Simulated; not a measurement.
# Sr2F2TlCl, r2SCAN: a self-consistent calculation at fixed positions

Program: an electronic-structure code (development build), plane waves with its own PAW datasets. The cell is a stack of two films. It was generated, and needn't be a real material.

## Input

Lengths are in Å, energies in eV and positions fractional. Keys for the starting density, mixing and convergence are left out.

```yaml
crystal:
  lattice:
    - [4.030581, 0.007676, -0.000667]
    - [0.010856, 5.693374, 0.00703]
    - [-0.001264, 0.009427, 7.614674]
  atoms:
    - { symbol: Sr, position: [0.819607, 0.996229, 0.142425] }
    - { symbol: Sr, position: [0.362968, 0.470575, 0.419958] }
    - { symbol: F, position: [0.868025, 0.463313, 0.184332] }
    - { symbol: F, position: [0.397673, 0.931322, 0.438235] }
    - { symbol: Tl, position: [0.155692, 0.605894, 0.750993] }
    - { symbol: Cl, position: [0.709134, 0.09758, 0.76693] }
kpoints:
  mp_grid: { grid: [5, 3, 3], shift: [0.0, 0.0, 0.5] }
magnetization:
  spin_polarized: false
scf:
  occupations: { method: gaussian, width: 0.0244 }
  lower_state_search: "off"
hamiltonian:
  pseudopotentials: { kind: paw }
  xc: r2scan
basis:
  ecutwfc: 500
```

## Result

- Free energy: -21278.0357 eV per cell, -3546.3393 eV per atom (its zero depends on the PAW datasets)
- Energy extrapolated to zero smearing: -21278.0350 eV per cell
- Valence electrons: 54
- k-points at the start of the run: 23
- Spin: not polarised

Electrons near each atom are the smooth valence density's integral over a sphere (radii in Å: Sr 1.40, F 0.96, Tl 1.40, Cl 1.28). The spheres may overlap, only waves up to 11 Å⁻¹ are summed, and the values aren't ionic charges.

| Atom | Electrons |
|---|---|
| Sr 1 | 7.92 |
| Sr 2 | 8.00 |
| F 3 | 6.68 |
| F 4 | 6.66 |
| Tl 5 | 11.23 |
| Cl 6 | 6.17 |

Long-wave Fourier components of the smooth valence density, as its integral over the cell times exp(-iG·r), in electrons:

| h k l | d, Å | Re | Im |
|---|---|---|---|
| 0 0 1 | 7.615 | -4.92 | -1.36 |
| 0 1 0 | 5.693 | -3.88 | 3.34 |
| 0 1 1 | 4.565 | -1.26 | -3.97 |
| 0 1 -1 | 4.554 | 6.02 | -0.49 |
| 1 0 0 | 4.031 | 1.47 | -0.95 |
| 0 0 2 | 3.807 | -10.9 | 0.02 |
| 1 0 -1 | 3.563 | 3.41 | 10.8 |
| 1 0 1 | 3.562 | 17.4 | 13.7 |
| 1 1 0 | 3.296 | 1.00 | 10.1 |
| 1 -1 0 | 3.284 | -14.6 | 8.19 |
| 0 1 2 | 3.168 | 5.19 | -0.55 |
| 0 1 -2 | 3.161 | 7.79 | 0.25 |
| 1 1 1 | 3.026 | -10.5 | 4.73 |
| 1 1 -1 | 3.023 | 12.1 | -0.60 |

This state isn't known to be the ground state.
